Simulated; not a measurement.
# B2Ru3Tl, PBE: a self-consistent calculation at fixed positions

Program: an electronic-structure code (development build), plane waves with its own PAW datasets. The cell is a known structure type with other elements put in, then strained and with its atoms displaced. It was generated, and needn't be a real material.

## Input

Lengths are in Å, energies in eV and positions fractional. Keys for the starting density, mixing and convergence are left out.

```yaml
crystal:
  lattice:
    - [2.714346, 4.731159, -0.031887]
    - [-2.70581, 4.72623, -0.040902]
    - [0.004835, -0.022538, 2.929014]
  atoms:
    - { symbol: B, position: [0.353856, 0.36838, 0.987411] }
    - { symbol: B, position: [0.648094, 0.64889, 0.045607] }
    - { symbol: Ru, position: [0.463841, 0.523573, 0.446088] }
    - { symbol: Ru, position: [0.509435, 0.993458, 0.441312] }
    - { symbol: Ru, position: [0.076037, 0.466245, 0.443448] }
    - { symbol: Tl, position: [0.964772, 0.962552, 0.044477] }
kpoints:
  mp_grid: { grid: [4, 4, 6], shift: [0.5, 0.5, 0.0] }
magnetization:
  spin_polarized: false
scf:
  occupations: { method: fermi_dirac }
  lower_state_search: "off"
hamiltonian:
  pseudopotentials: { kind: paw }
  xc: pbe
basis:
  ecutwfc: 420
```

## Result

- Free energy: -29387.3280 eV per cell, -4897.8880 eV per atom (its zero depends on the PAW datasets)
- Energy extrapolated to zero smearing: -29387.2620 eV per cell
- Valence electrons: 67
- k-points at the start of the run: 48
- Spin: not polarised

Electrons near each atom are the smooth valence density's integral over a sphere (radii in Å: B 1.15, Ru 1.40, Tl 1.40). The spheres may overlap, only waves up to 11 Å⁻¹ are summed, and the values aren't ionic charges.

| Atom | Electrons |
|---|---|
| B 1 | 4.06 |
| B 2 | 3.30 |
| Ru 3 | 16.27 |
| Ru 4 | 15.60 |
| Ru 5 | 15.91 |
| Tl 6 | 11.47 |

Long-wave Fourier components of the smooth valence density, as its integral over the cell times exp(-iG·r), in electrons:

| h k l | d, Å | Re | Im |
|---|---|---|---|
| 1 1 0 | 4.728 | -4.71 | 9.05 |
| 1 0 0 | 4.706 | -7.09 | -5.94 |
| 0 1 0 | 4.699 | -5.71 | 2.11 |
| 0 0 1 | 2.929 | -17.4 | -12.1 |
| 2 1 0 | 2.727 | 0.85 | 6.43 |
| 1 2 0 | 2.723 | -1.99 | 3.51 |
| 1 -1 0 | 2.710 | 1.17 | 9.82 |
| 1 1 -1 | 2.507 | 10.1 | -1.91 |
| 0 1 -1 | 2.497 | 10.6 | 0.22 |
| 1 0 -1 | 2.492 | 13.1 | 4.07 |
| 1 0 1 | 2.481 | 10.9 | 7.44 |
| 0 1 1 | 2.474 | 11.7 | 2.51 |
| 1 1 1 | 2.473 | 12.6 | 1.30 |
| 2 2 0 | 2.364 | 22.7 | 1.28 |

This state isn't known to be the ground state.
